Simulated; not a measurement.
# GeCu2S4Cd, a composed functional: a self-consistent calculation at fixed positions

Program: an electronic-structure code (development build), plane waves with its own PAW datasets. The cell is a known structure type with other elements put in, then strained and with its atoms displaced. It was generated, and needn't be a real material.

## Input

Lengths are in Å, energies in eV and positions fractional. Keys for the starting density, mixing and convergence are left out.

```yaml
crystal:
  lattice:
    - [0.025808, 5.696128, -0.025686]
    - [5.748256, 0.025808, 0.054835]
    - [2.834311, 2.885664, -5.47332]
  atoms:
    - { symbol: Ge, position: [0.514676, 0.500814, 0.994319] }
    - { symbol: Cu, position: [0.247466, 0.746409, 0.509451] }
    - { symbol: Cu, position: [0.771746, 0.251066, 0.493192] }
    - { symbol: S, position: [0.399001, 0.410917, 0.718338] }
    - { symbol: S, position: [0.598331, 0.15286, 0.266917] }
    - { symbol: S, position: [0.851103, 0.85775, 0.728133] }
    - { symbol: S, position: [0.11992, 0.577266, 0.280143] }
    - { symbol: Cd, position: [0.005163, 0.000953, 0.011424] }
kpoints:
  mp_grid: { grid: [2, 2, 2], shift: [0, 0, 0] }
magnetization:
  spin_polarized: false
scf:
  occupations: { method: fermi_dirac, width: 0.0185 }
hamiltonian:
  pseudopotentials: { kind: paw }
  xc:
    exchange: hjs_pbesol
    correlation: pbesol
    exx: { coeff: 0.178, omega: 0.279 }
basis:
  ecutwfc: 420
```

## Result

The hybrid ran on the mesh above. Its free energy and density were then corrected to a 4×4×4 mesh, by adding the change that a PBEsol run showed between the two meshes.

- Free energy: -29211.9322 eV per cell, -3651.4915 eV per atom (its zero depends on the PAW datasets)
- Valence electrons: 96
- k-points at the start of the run: 8
- Spin: not polarised

Electrons near each atom are the smooth valence density's integral over a sphere (radii in Å: Ge 1.40, Cu 1.40, S 1.32, Cd 1.40). The spheres may overlap, only waves up to 11 Å⁻¹ are summed, and the values aren't ionic charges.

| Atom | Electrons |
|---|---|
| Ge 1 | 12.85 |
| Cu 2 | 18.49 |
| Cu 3 | 18.63 |
| S 4 | 5.29 |
| S 5 | 5.31 |
| S 6 | 5.34 |
| S 7 | 5.33 |
| Cd 8 | 18.54 |

Long-wave Fourier components of the smooth valence density, as the integral over the cell of the density times exp(-iG·r), in electrons:

| h k l | d, Å | Re | Im |
|---|---|---|---|
| 0 0 1 | 5.487 | -8.22 | -0.55 |
| 0 1 0 | 5.132 | 2.24 | -0.51 |
| 1 0 1 | 5.074 | 2.97 | -1.20 |
| 0 1 1 | 5.052 | 1.98 | -1.30 |
| 1 0 0 | 5.037 | 6.48 | 0.84 |
| 1 1 1 | 4.064 | -5.66 | -1.12 |
| 1 -1 0 | 4.027 | -5.50 | 1.03 |
| 1 -1 1 | 3.278 | 53.5 | 7.27 |
| 1 1 0 | 3.277 | 53.6 | 8.46 |
| 1 1 2 | 3.255 | 54.7 | -16.3 |
| 1 -1 -1 | 3.216 | 54.1 | -13.7 |
| 0 1 -1 | 3.113 | 8.26 | 1.06 |
| 1 0 2 | 3.091 | 4.24 | -1.90 |
| 1 0 -1 | 3.065 | 1.28 | 2.47 |

This state isn't known to be the ground state.
